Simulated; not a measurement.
# K3GaF6, PBE: a self-consistent calculation at fixed positions

Program: an electronic-structure code (development build), plane waves with its own PAW datasets. The cell is a known structure type with other elements put in, at an estimated volume. It was generated, and needn't be a real material.

## Input

Lengths are in Å, energies in eV and positions fractional. Keys for the starting density, mixing and convergence are left out.

```yaml
crystal:
  lattice:
    - [0.0, 4.643238, 4.643238]
    - [4.643238, 0.0, 4.643238]
    - [4.643238, 4.643238, 0.0]
  atoms:
    - { symbol: K, position: [0.75, 0.75, 0.75] }
    - { symbol: K, position: [0.25, 0.25, 0.25] }
    - { symbol: K, position: [0.0, 0.0, 0.0] }
    - { symbol: Ga, position: [0.5, 0.5, 0.5] }
    - { symbol: F, position: [0.2965, 0.7035, 0.7035] }
    - { symbol: F, position: [0.7035, 0.2965, 0.7035] }
    - { symbol: F, position: [0.7035, 0.2965, 0.2965] }
    - { symbol: F, position: [0.2965, 0.7035, 0.2965] }
    - { symbol: F, position: [0.7035, 0.7035, 0.2965] }
    - { symbol: F, position: [0.2965, 0.2965, 0.7035] }
kpoints:
  mp_grid: { grid: [4, 4, 4], shift: [0.0, 0.0, 0.0] }
magnetization:
  spin_polarized: false
scf:
  occupations: { method: fermi_dirac }
  lower_state_search: "off"
hamiltonian:
  pseudopotentials: { kind: paw }
  xc: pbe
basis:
  ecutwfc: 420
```

## Result

- Free energy: -13257.2256 eV per cell, -1325.7226 eV per atom (its zero depends on the PAW datasets)
- Energy extrapolated to zero smearing: -13257.2256 eV per cell
- Valence electrons: 82
- k-points at the start of the run: 8
- Spin: not polarised

Electrons near each atom are the smooth valence density's integral over a sphere (radii in Å: K 1.40, Ga 1.40, F 0.96). The spheres may overlap, only waves up to 11 Å⁻¹ are summed, and the values aren't ionic charges.

| Atom | Electrons |
|---|---|
| K 1 | 7.76 |
| K 2 | 7.76 |
| K 3 | 7.83 |
| Ga 4 | 13.41 |
| F 5 | 6.71 |
| F 6 | 6.71 |
| F 7 | 6.71 |
| F 8 | 6.71 |
| F 9 | 6.71 |
| F 10 | 6.71 |

Long-wave Fourier components of the smooth valence density, as its integral over the cell times exp(-iG·r), in electrons:

| h k l | d, Å | Re | Im |
|---|---|---|---|
| 0 0 1 | 5.362 | -15.4 | 0.00 |
| 0 1 0 | 5.362 | -15.4 | 0.00 |
| 1 0 0 | 5.362 | -15.4 | 0.00 |
| 1 1 1 | 5.362 | -15.4 | 0.00 |
| 0 1 1 | 4.643 | 19.1 | 0.00 |
| 1 0 1 | 4.643 | 19.1 | 0.00 |
| 1 1 0 | 4.643 | 19.1 | 0.00 |
| 0 1 -1 | 3.283 | 17.8 | 0.00 |
| 1 0 -1 | 3.283 | 17.8 | 0.00 |
| 1 1 2 | 3.283 | 17.8 | 0.00 |
| 1 -1 0 | 3.283 | 17.8 | 0.00 |
| 1 2 1 | 3.283 | 17.8 | 0.00 |
| 2 1 1 | 3.283 | 17.8 | 0.00 |
| 0 1 2 | 2.800 | -1.78 | 0.00 |

This state isn't known to be the ground state.
